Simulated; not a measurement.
# Si2Be4O6F2, PBE: a self-consistent calculation at fixed positions

Program: an electronic-structure code (development build), plane waves with its own PAW datasets. The cell is a known structure type with other elements put in, at an estimated volume. It was generated, and needn't be a real material.

## Input

Lengths are in Å, energies in eV and positions fractional. Keys for the starting density, mixing and convergence are left out.

```yaml
crystal:
  lattice:
    - [4.617943, 0.0, 0.0]
    - [-2.308972, 3.999262, 0.0]
    - [-2.308972, 1.333087, 8.646996]
  atoms:
    - { symbol: Si, position: [0.75, 0.25, 0.2501] }
    - { symbol: Si, position: [0.25, 0.75, 0.7499] }
    - { symbol: Be, position: [0.43716, 0.56284, 0.31148] }
    - { symbol: Be, position: [0.06284, 0.93716, 0.18852] }
    - { symbol: Be, position: [0.56284, 0.43716, 0.68852] }
    - { symbol: Be, position: [0.93716, 0.06284, 0.81148] }
    - { symbol: O, position: [0.05878, 0.25, 0.2501] }
    - { symbol: O, position: [0.75, 0.55868, 0.2501] }
    - { symbol: O, position: [0.44132, 0.94122, 0.2501] }
    - { symbol: O, position: [0.94122, 0.75, 0.7499] }
    - { symbol: O, position: [0.25, 0.44132, 0.7499] }
    - { symbol: O, position: [0.55868, 0.05878, 0.7499] }
    - { symbol: F, position: [0.5, 0.5, 0.5] }
    - { symbol: F, position: [0.0, 0.0, 0.0] }
kpoints:
  mp_grid: { grid: [5, 5, 2], shift: [0.0, 0.0, 0.5] }
magnetization:
  spin_polarized: false
scf:
  occupations: { method: fermi_dirac }
  lower_state_search: "off"
hamiltonian:
  pseudopotentials: { kind: paw }
  xc: pbe
basis:
  ecutwfc: 420
```

## Result

- Free energy: -6669.4054 eV per cell, -476.3861 eV per atom (its zero depends on the PAW datasets)
- Energy extrapolated to zero smearing: -6669.3632 eV per cell
- Valence electrons: 66
- k-points at the start of the run: 25
- Spin: not polarised

Electrons near each atom are the smooth valence density's integral over a sphere (radii in Å: Si 1.40, Be 1.31, O 0.95, F 0.96). The spheres may overlap, only waves up to 11 Å⁻¹ are summed, and the values aren't ionic charges.

| Atom | Electrons |
|---|---|
| Si 1 | 9.44 |
| Si 2 | 9.44 |
| Be 3 | 3.90 |
| Be 4 | 3.89 |
| Be 5 | 3.90 |
| Be 6 | 3.89 |
| O 7 | 6.08 |
| O 8 | 6.08 |
| O 9 | 6.08 |
| O 10 | 6.08 |
| O 11 | 6.08 |
| O 12 | 6.08 |
| F 13 | 6.78 |
| F 14 | 6.78 |

Long-wave Fourier components of the smooth valence density, as its integral over the cell times exp(-iG·r), in electrons:

| h k l | d, Å | Re | Im |
|---|---|---|---|
| 0 0 1 | 8.647 | -0.03 | 0.00 |
| 0 0 2 | 4.324 | -25.3 | 0.00 |
| 0 1 1 | 3.822 | 8.03 | 0.00 |
| 1 -1 0 | 3.822 | 8.03 | 0.00 |
| 1 0 -1 | 3.822 | 8.03 | 0.00 |
| 0 1 -1 | 3.404 | 16.8 | 0.00 |
| 1 -1 -2 | 3.404 | 16.8 | 0.00 |
| 1 0 1 | 3.404 | 16.8 | 0.00 |
| 0 0 3 | 2.882 | 0.05 | 0.00 |
| 0 1 3 | 2.519 | 12.2 | 0.00 |
| 1 -1 2 | 2.519 | 12.2 | 0.00 |
| 1 0 -3 | 2.519 | 12.2 | 0.00 |
| 1 -2 -1 | 2.309 | -0.24 | 0.00 |
| 1 1 0 | 2.309 | -0.24 | 0.00 |

This state isn't known to be the ground state.
